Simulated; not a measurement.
# Tl4Bi2Hf2S8, a composed functional: a self-consistent calculation at fixed positions

Program: an electronic-structure code (development build), plane waves with its own PAW datasets. The cell is a known structure type with other elements put in, at an estimated volume. It was generated, and needn't be a real material.

## Input

Lengths are in Å, energies in eV and positions fractional. Keys for the starting density, mixing and convergence are left out.

```yaml
crystal:
  lattice:
    - [0.0, 8.258614, 0.0]
    - [7.765888, -4.129307, 0.0]
    - [2.222893, 0.0, -6.360041]
  atoms:
    - { symbol: Tl, position: [0.62371, 0.49846, 0.76947] }
    - { symbol: Tl, position: [0.12525, 0.50154, 0.73053] }
    - { symbol: Tl, position: [0.37629, 0.50154, 0.23053] }
    - { symbol: Tl, position: [0.87475, 0.49846, 0.26947] }
    - { symbol: Bi, position: [0.62321, 0.0, 0.75] }
    - { symbol: Bi, position: [0.37679, 0.0, 0.25] }
    - { symbol: Hf, position: [0.12089, 0.0, 0.75] }
    - { symbol: Hf, position: [0.87911, 0.0, 0.25] }
    - { symbol: S, position: [0.1977, 0.1916, 0.9972] }
    - { symbol: S, position: [0.0061, 0.8084, 0.5028] }
    - { symbol: S, position: [0.8023, 0.8084, 0.0028] }
    - { symbol: S, position: [0.9939, 0.1916, 0.4972] }
    - { symbol: S, position: [0.4434, 0.2138, 0.5362] }
    - { symbol: S, position: [0.2296, 0.7862, 0.9638] }
    - { symbol: S, position: [0.5566, 0.7862, 0.4638] }
    - { symbol: S, position: [0.7704, 0.2138, 0.0362] }
kpoints:
  mp_grid: { grid: [3, 3, 3], shift: [0.0, 0.0, 0.0] }
magnetization:
  spin_polarized: false
scf:
  occupations: { method: fermi_dirac, width: 0.0378 }
  lower_state_search: "off"
hamiltonian:
  pseudopotentials: { kind: paw }
  xc: { exchange: r2scan, correlation: pbesol }
basis:
  ecutwfc: 500
```

## Result

- Free energy: -109516.4191 eV per cell, -6844.7762 eV per atom (its zero depends on the PAW datasets)
- Energy extrapolated to zero smearing: -109516.3997 eV per cell
- Valence electrons: 182
- k-points at the start of the run: 10
- Spin: not polarised

Electrons near each atom are the smooth valence density's integral over a sphere (radii in Å: Tl 1.40, Bi 1.40, Hf 1.40, S 1.32). The spheres may overlap, only waves up to 11 Å⁻¹ are summed, and the values aren't ionic charges.

| Atom | Electrons |
|---|---|
| Tl 1 | 11.17 |
| Tl 2 | 11.17 |
| Tl 3 | 11.17 |
| Tl 4 | 11.17 |
| Bi 5 | 12.56 |
| Bi 6 | 12.56 |
| Hf 7 | 23.83 |
| Hf 8 | 23.83 |
| S 9 | 5.43 |
| S 10 | 5.43 |
| S 11 | 5.43 |
| S 12 | 5.43 |
| S 13 | 5.35 |
| S 14 | 5.35 |
| S 15 | 5.35 |
| S 16 | 5.35 |

Long-wave Fourier components of the smooth valence density, as its integral over the cell times exp(-iG·r), in electrons:

| h k l | d, Å | Re | Im |
|---|---|---|---|
| 0 1 0 | 7.331 | 40.4 | 0.00 |
| 1 0 0 | 7.196 | 21.0 | 0.00 |
| 1 -1 0 | 7.196 | 21.0 | 0.00 |
| 1 0 1 | 5.202 | 17.1 | 0.00 |
| 1 -1 -1 | 5.202 | -17.1 | 0.00 |
| 1 0 -1 | 4.423 | -17.0 | 0.00 |
| 1 -1 1 | 4.423 | 17.0 | 0.00 |
| 1 1 0 | 4.206 | 16.0 | 0.00 |
| 1 -2 0 | 4.206 | 16.0 | 0.00 |
| 2 -1 0 | 4.129 | -0.52 | 0.00 |
| 1 1 1 | 4.082 | 17.9 | 0.00 |
| 1 -2 -1 | 4.082 | -17.9 | 0.00 |
| 0 2 0 | 3.666 | 67.5 | 0.00 |
| 2 0 0 | 3.598 | 2.58 | 0.00 |

This state isn't known to be the ground state.
